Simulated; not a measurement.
# Cd2H4O7SrTi, a composed functional +U: a self-consistent calculation at fixed positions

Program: an electronic-structure code (development build), plane waves with its own PAW datasets. The cell is a stack of two films. It was generated, and needn't be a real material.

## Input

Lengths are in Å, energies in eV and positions fractional. Keys for the starting density, mixing and convergence are left out.

```yaml
crystal:
  lattice:
    - [4.788071, -0.01959, 0.011351]
    - [-0.030218, -3.644558, -0.012206]
    - [0.02277, 0.031778, 9.655273]
  atoms:
    - { symbol: Cd, position: [0.669546, 0.354013, 0.088104] }
    - { symbol: Cd, position: [0.160146, 0.816545, 0.313878] }
    - { symbol: H, position: [0.705706, 0.823829, 0.302415] }
    - { symbol: H, position: [0.19703, 0.345509, 0.096732] }
    - { symbol: H, position: [0.67816, 0.66648, 0.497013] }
    - { symbol: O, position: [0.309695, 0.333359, 0.494588] }
    - { symbol: O, position: [0.560563, 0.833451, 0.238876] }
    - { symbol: O, position: [0.068976, 0.345209, 0.16897] }
    - { symbol: H, position: [0.852798, 0.086962, 0.493603] }
    - { symbol: O, position: [0.859608, 0.781029, 0.498432] }
    - { symbol: Sr, position: [0.251521, 0.912451, 0.877139] }
    - { symbol: Ti, position: [0.764404, 0.402707, 0.702736], spin: 2.0 }
    - { symbol: O, position: [0.749734, 0.907203, 0.701659] }
    - { symbol: O, position: [0.252076, 0.40368, 0.699424] }
    - { symbol: O, position: [0.756797, 0.414619, 0.879433] }
kpoints:
  mp_grid: { grid: [4, 5, 2], shift: [0.5, 0.0, 0.0] }
magnetization:
  spin_polarized: true
scf:
  occupations: { method: fermi_dirac }
  lower_state_search: "off"
hamiltonian:
  pseudopotentials: { kind: paw }
  xc: { exchange: { pbe: 0.46, rpw86: 0.54 }, correlation: lyp }
  hubbard:
    projectors: all-electron-ortho-atomic
    sites: [{ species: Ti, l: d, u_eff: 6.01 }]
basis:
  ecutwfc: 420
```

## Result

- Free energy: -26684.2524 eV per cell, -1778.9502 eV per atom (its zero depends on the PAW datasets)
- Valence electrons: 108
- Spin: collinear
- Total spin moment of the cell: about -0.9 μB

Electrons near each atom are the smooth valence density's integral over a sphere (radii in Å: Cd 1.40, H 0.66, O 0.95, Sr 1.40, Ti 1.40). The spheres may overlap, only waves up to 11 Å⁻¹ are summed, and the values aren't ionic charges. The spin moments are the program's own, from other spheres that don't overlap.

| Atom | Electrons | Spin moment, μB |
|---|---|---|
| Cd 1 | 18.96 | 0.00 |
| Cd 2 | 18.77 | -0.01 |
| H 3 | 1.19 | 0.00 |
| H 4 | 1.21 | 0.00 |
| H 5 | 1.07 | 0.00 |
| O 6 | 5.36 | -0.54 |
| O 7 | 5.89 | -0.01 |
| O 8 | 5.91 | 0.00 |
| H 9 | 0.75 | 0.00 |
| O 10 | 5.92 | 0.00 |
| Sr 11 | 8.07 | -0.01 |
| Ti 12 | 12.15 | 0.01 |
| O 13 | 5.88 | 0.00 |
| O 14 | 5.55 | -0.23 |
| O 15 | 5.82 | -0.01 |

Eigenvalues of the Hubbard occupation matrices (spin up; spin down):

- Ti 12 3d: 0.14 0.16 0.20 0.25 0.34; 0.14 0.16 0.20 0.24 0.34

Long-wave Fourier components of the smooth valence density, as its integral over the cell times exp(-iG·r), in electrons:

| h k l | d, Å | Re | Im |
|---|---|---|---|
| 0 0 1 | 9.655 | 2.72 | -7.98 |
| 0 0 2 | 4.827 | -16.7 | -7.17 |
| 1 0 0 | 4.788 | 3.07 | 8.21 |
| 1 0 1 | 4.298 | -21.9 | 10.1 |
| 1 0 -1 | 4.282 | 3.13 | 14.4 |
| 0 1 0 | 3.645 | -10.6 | -1.46 |
| 0 1 -1 | 3.417 | -19.1 | -10.2 |
| 1 0 2 | 3.408 | 17.2 | 14.8 |
| 0 1 1 | 3.402 | 2.88 | -23.0 |
| 1 0 -2 | 3.392 | -28.0 | -1.68 |
| 0 0 3 | 3.218 | 2.91 | -8.37 |
| 0 1 -2 | 2.918 | 18.3 | -27.7 |
| 1 -1 0 | 2.906 | -8.79 | -20.0 |
| 0 1 2 | 2.900 | -28.5 | 4.66 |

This state isn't known to be the ground state.
